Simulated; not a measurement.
# NaSnZn, PBE: a self-consistent calculation at fixed positions

Program: an electronic-structure code (development build), plane waves with its own PAW datasets. The cell is a known structure type with other elements put in, then strained and with its atoms displaced. It was generated, and needn't be a real material.

## Input

Lengths are in Å, energies in eV and positions fractional. Keys for the starting density, mixing and convergence are left out.

```yaml
crystal:
  lattice:
    - [0.02143, 3.237878, 3.323346]
    - [3.19179, 0.115037, 3.22974]
    - [3.224235, 3.176717, 0.082592]
  atoms:
    - { symbol: Na, position: [0.017685, 0.931067, 0.054931] }
    - { symbol: Sn, position: [0.29698, 0.257718, 0.285134] }
    - { symbol: Zn, position: [0.47699, 0.544091, 0.525218] }
kpoints:
  mp_grid: { grid: [5, 5, 5], shift: [0.5, 0.0, 0.0] }
magnetization:
  spin_polarized: false
scf:
  occupations: { method: cold, width: 0.1249 }
  lower_state_search: "off"
hamiltonian:
  pseudopotentials: { kind: paw }
  xc: pbe
basis:
  ecutwfc: 420
```

## Result

- Free energy: -10828.6360 eV per cell, -3609.5453 eV per atom (its zero depends on the PAW datasets)
- Energy extrapolated to zero smearing: -10828.6363 eV per cell
- Valence electrons: 35
- k-points at the start of the run: 63
- Spin: not polarised

Electrons near each atom are the smooth valence density's integral over a sphere (radii in Å: Na 1.40, Sn 1.40, Zn 1.40). The spheres may overlap, only waves up to 11 Å⁻¹ are summed, and the values aren't ionic charges.

| Atom | Electrons |
|---|---|
| Na 1 | 8.61 |
| Sn 2 | 12.44 |
| Zn 3 | 11.25 |

Long-wave Fourier components of the smooth valence density, as its integral over the cell times exp(-iG·r), in electrons:

| h k l | d, Å | Re | Im |
|---|---|---|---|
| 1 1 1 | 3.772 | 3.38 | 10.7 |
| 1 0 0 | 3.737 | -4.95 | -11.4 |
| 0 0 1 | 3.644 | -4.52 | -10.2 |
| 0 1 0 | 3.594 | -2.91 | -3.84 |
| 1 1 0 | 3.232 | 6.97 | 3.93 |
| 0 1 1 | 3.197 | 6.36 | -0.79 |
| 1 0 1 | 3.146 | 7.30 | 1.10 |
| 2 1 1 | 2.319 | 16.9 | -6.56 |
| 1 0 -1 | 2.277 | 18.5 | 3.00 |
| 1 2 1 | 2.268 | 16.1 | -4.95 |
| 1 1 2 | 2.262 | 16.0 | -9.39 |
| 1 -1 0 | 2.223 | 16.9 | -1.53 |
| 0 1 -1 | 2.194 | 16.6 | 4.14 |
| 2 2 1 | 1.973 | -4.67 | 1.02 |

This state isn't known to be the ground state.
